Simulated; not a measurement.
# Gd2N2PrAs, r2SCAN: a self-consistent calculation at fixed positions

Program: an electronic-structure code (development build), plane waves with its own PAW datasets. The cell is a stack of two films. It was generated, and needn't be a real material.

## Input

Lengths are in Å, energies in eV and positions fractional. Keys for the starting density, mixing and convergence are left out.

```yaml
crystal:
  lattice:
    - [4.051868, -0.049085, -0.074177]
    - [1.983425, 3.35778, 0.043939]
    - [-0.189391, 0.238887, 9.59467]
  atoms:
    - { symbol: Gd, position: [0.430313, 0.375498, 0.06487] }
    - { symbol: Gd, position: [0.755004, 0.716557, 0.298244] }
    - { symbol: "N", position: [0.103637, 0.055951, 0.176146] }
    - { symbol: "N", position: [0.427686, 0.379583, 0.422638] }
    - { symbol: Pr, position: [0.978055, 0.383326, 0.625306] }
    - { symbol: As, position: [0.65247, 0.049476, 0.838026] }
kpoints:
  mp_grid: { grid: [5, 5, 2], shift: [0.5, 0.5, 0.0] }
magnetization:
  spin_polarized: false
scf:
  occupations: { method: gaussian, width: 0.1139 }
  lower_state_search: standard
hamiltonian:
  pseudopotentials: { kind: paw }
  xc: r2scan
basis:
  ecutwfc: 500
```

## Result

- Free energy: -31263.1521 eV per cell, -5210.5253 eV per atom (its zero depends on the PAW datasets)
- Energy extrapolated to zero smearing: -31263.0722 eV per cell
- Valence electrons: 74
- k-points at the start of the run: 26
- Spin: not polarised

Electrons near each atom are the smooth valence density's integral over a sphere (radii in Å: Gd 1.40, N 1.02, Pr 1.40, As 1.40). The spheres may overlap, only waves up to 11 Å⁻¹ are summed, and the values aren't ionic charges.

| Atom | Electrons |
|---|---|
| Gd 1 | 15.95 |
| Gd 2 | 15.82 |
| N 3 | 4.74 |
| N 4 | 4.58 |
| Pr 5 | 10.31 |
| As 6 | 14.18 |

Long-wave Fourier components of the smooth valence density, as its integral over the cell times exp(-iG·r), in electrons:

| h k l | d, Å | Re | Im |
|---|---|---|---|
| 0 0 1 | 9.581 | 7.59 | -8.84 |
| 0 0 2 | 4.791 | -7.88 | 0.46 |
| 1 0 0 | 3.509 | -10.5 | 12.7 |
| 1 1 0 | 3.438 | -11.5 | 14.7 |
| 0 1 0 | 3.379 | -4.14 | -8.62 |
| 1 0 -1 | 3.358 | -10.9 | -5.23 |
| 1 1 -1 | 3.243 | 12.0 | 13.4 |
| 1 0 1 | 3.236 | -14.7 | -1.65 |
| 0 1 1 | 3.236 | 16.6 | 1.21 |
| 1 1 1 | 3.229 | 3.42 | 15.4 |
| 0 0 3 | 3.194 | 2.23 | -1.52 |
| 0 1 -1 | 3.139 | -4.62 | -16.2 |
| 1 0 -2 | 2.912 | 8.38 | -6.51 |
| 0 1 2 | 2.826 | -21.0 | -0.64 |

This state isn't known to be the ground state.
